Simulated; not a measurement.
# KS2In, r2SCAN: a self-consistent calculation at fixed positions

Program: an electronic-structure code (development build), plane waves with its own PAW datasets. The cell is a known structure type with other elements put in, then strained and with its atoms displaced. It was generated, and needn't be a real material.

## Input

Lengths are in Å, energies in eV and positions fractional. Keys for the starting density, mixing and convergence are left out.

```yaml
crystal:
  lattice:
    - [3.654742, 0.108764, -0.049307]
    - [-1.733179, 3.105567, 0.010957]
    - [-1.910666, 0.962147, 8.334795]
  atoms:
    - { symbol: K, position: [0.560022, 0.468543, 0.513715] }
    - { symbol: S, position: [0.228288, 0.691135, 0.793522] }
    - { symbol: S, position: [0.72328, 0.224386, 0.198633] }
    - { symbol: In, position: [0.933406, 0.049274, 0.004156] }
kpoints:
  mp_grid: { grid: [6, 6, 2], shift: [0.5, 0.5, 0.5] }
magnetization:
  spin_polarized: false
scf:
  occupations: { method: fermi_dirac }
  lower_state_search: "off"
hamiltonian:
  pseudopotentials: { kind: paw }
  xc: r2scan
basis:
  ecutwfc: 500
```

## Result

- Free energy: -8969.2420 eV per cell, -2242.3105 eV per atom (its zero depends on the PAW datasets)
- Energy extrapolated to zero smearing: -8969.2419 eV per cell
- Valence electrons: 34
- k-points at the start of the run: 36
- Spin: not polarised

Electrons near each atom are the smooth valence density's integral over a sphere (radii in Å: K 1.40, S 1.32, In 1.40). The spheres may overlap, only waves up to 11 Å⁻¹ are summed, and the values aren't ionic charges.

| Atom | Electrons |
|---|---|
| K 1 | 7.85 |
| S 2 | 5.33 |
| S 3 | 5.41 |
| In 4 | 11.41 |

Long-wave Fourier components of the smooth valence density, as the integral over the cell of the density times exp(-iG·r), in electrons:

| h k l | d, Å | Re | Im |
|---|---|---|---|
| 0 0 1 | 8.312 | 7.06 | 0.48 |
| 0 0 2 | 4.156 | 8.71 | -1.91 |
| 1 0 0 | 3.205 | 2.18 | 5.17 |
| 1 0 -1 | 3.160 | 6.57 | 1.15 |
| 0 1 0 | 3.134 | 1.66 | -3.54 |
| 1 -1 -1 | 3.065 | 0.00 | 7.76 |
| 0 1 1 | 3.054 | 7.15 | -3.52 |
| 1 -1 0 | 2.978 | 4.63 | 2.87 |
| 1 0 1 | 2.845 | 15.5 | 1.42 |
| 0 1 -1 | 2.824 | 15.7 | 0.38 |
| 1 -1 -2 | 2.783 | 13.4 | 2.40 |
| 0 0 3 | 2.771 | -1.08 | 0.35 |
| 1 0 -2 | 2.754 | -0.85 | 3.87 |
| 0 1 2 | 2.658 | -0.06 | -3.15 |

This state isn't known to be the ground state.
